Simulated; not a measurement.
# Ta4Zr2, r2SCAN with spin-orbit coupling: a self-consistent calculation at fixed positions

Program: an electronic-structure code (development build), plane waves with its own PAW datasets. The cell is a known structure type with other elements put in, at an estimated volume. It was generated, and needn't be a real material.

## Input

Lengths are in Å, energies in eV and positions fractional. Keys for the starting density, mixing and convergence are left out.

```yaml
crystal:
  lattice:
    - [0.0, 3.846891, 3.846891]
    - [3.846891, 0.0, 3.846891]
    - [3.846891, 3.846891, 0.0]
  atoms:
    - { symbol: Ta, position: [0.625, 0.625, 0.625] }
    - { symbol: Ta, position: [0.125, 0.625, 0.625] }
    - { symbol: Ta, position: [0.625, 0.625, 0.125] }
    - { symbol: Ta, position: [0.625, 0.125, 0.625] }
    - { symbol: Zr, position: [0.0, 0.0, 0.0] }
    - { symbol: Zr, position: [0.25, 0.25, 0.25] }
kpoints:
  mp_grid: { grid: [4, 4, 4], shift: [0.0, 0.0, 0.0] }
magnetization:
  noncollinear: true
  spin_orbit: true
scf:
  occupations: { method: fermi_dirac, width: 0.0913 }
hamiltonian:
  pseudopotentials: { kind: paw_fr }
  xc: r2scan
basis:
  ecutwfc: 500
```

## Result

- Free energy: -48061.1282 eV per cell, -8010.1880 eV per atom (its zero depends on the PAW datasets)
- Energy extrapolated to zero smearing: -48060.9974 eV per cell
- Valence electrons: 76
- k-points at the start of the run: 8
- Spin: spinor wavefunctions, with every site's spin moment under 0.01 μB

Electrons near each atom are the smooth valence density's integral over a sphere (radii in Å: Ta 1.40, Zr 1.40). The spheres may overlap, only waves up to 11 Å⁻¹ are summed, and the values aren't ionic charges.

| Atom | Electrons |
|---|---|
| Ta 1 | 11.59 |
| Ta 2 | 11.59 |
| Ta 3 | 11.59 |
| Ta 4 | 11.59 |
| Zr 5 | 10.00 |
| Zr 6 | 10.00 |

Long-wave Fourier components of the smooth valence density, as its integral over the cell times exp(-iG·r), in electrons:

| h k l | d, Å | Re | Im |
|---|---|---|---|
| 0 1 0 | 4.442 | -4.81 | 4.81 |
| 1 0 0 | 4.442 | -4.81 | 4.81 |
| 0 0 1 | 4.442 | -4.81 | 4.81 |
| 1 1 1 | 4.442 | -4.81 | -4.81 |
| 1 -1 0 | 2.720 | 10.4 | 0.00 |
| 0 1 -1 | 2.720 | 10.4 | 0.00 |
| 1 0 -1 | 2.720 | 10.4 | 0.00 |
| 1 2 1 | 2.720 | 10.4 | 0.00 |
| 2 1 1 | 2.720 | 10.4 | 0.00 |
| 1 1 2 | 2.720 | 10.4 | 0.00 |
| 0 2 1 | 2.320 | 10.5 | 10.5 |
| 1 1 -1 | 2.320 | 10.5 | -10.5 |
| 1 2 0 | 2.320 | 10.5 | 10.5 |
| 1 -1 1 | 2.320 | 10.5 | -10.5 |

This state isn't known to be the ground state.
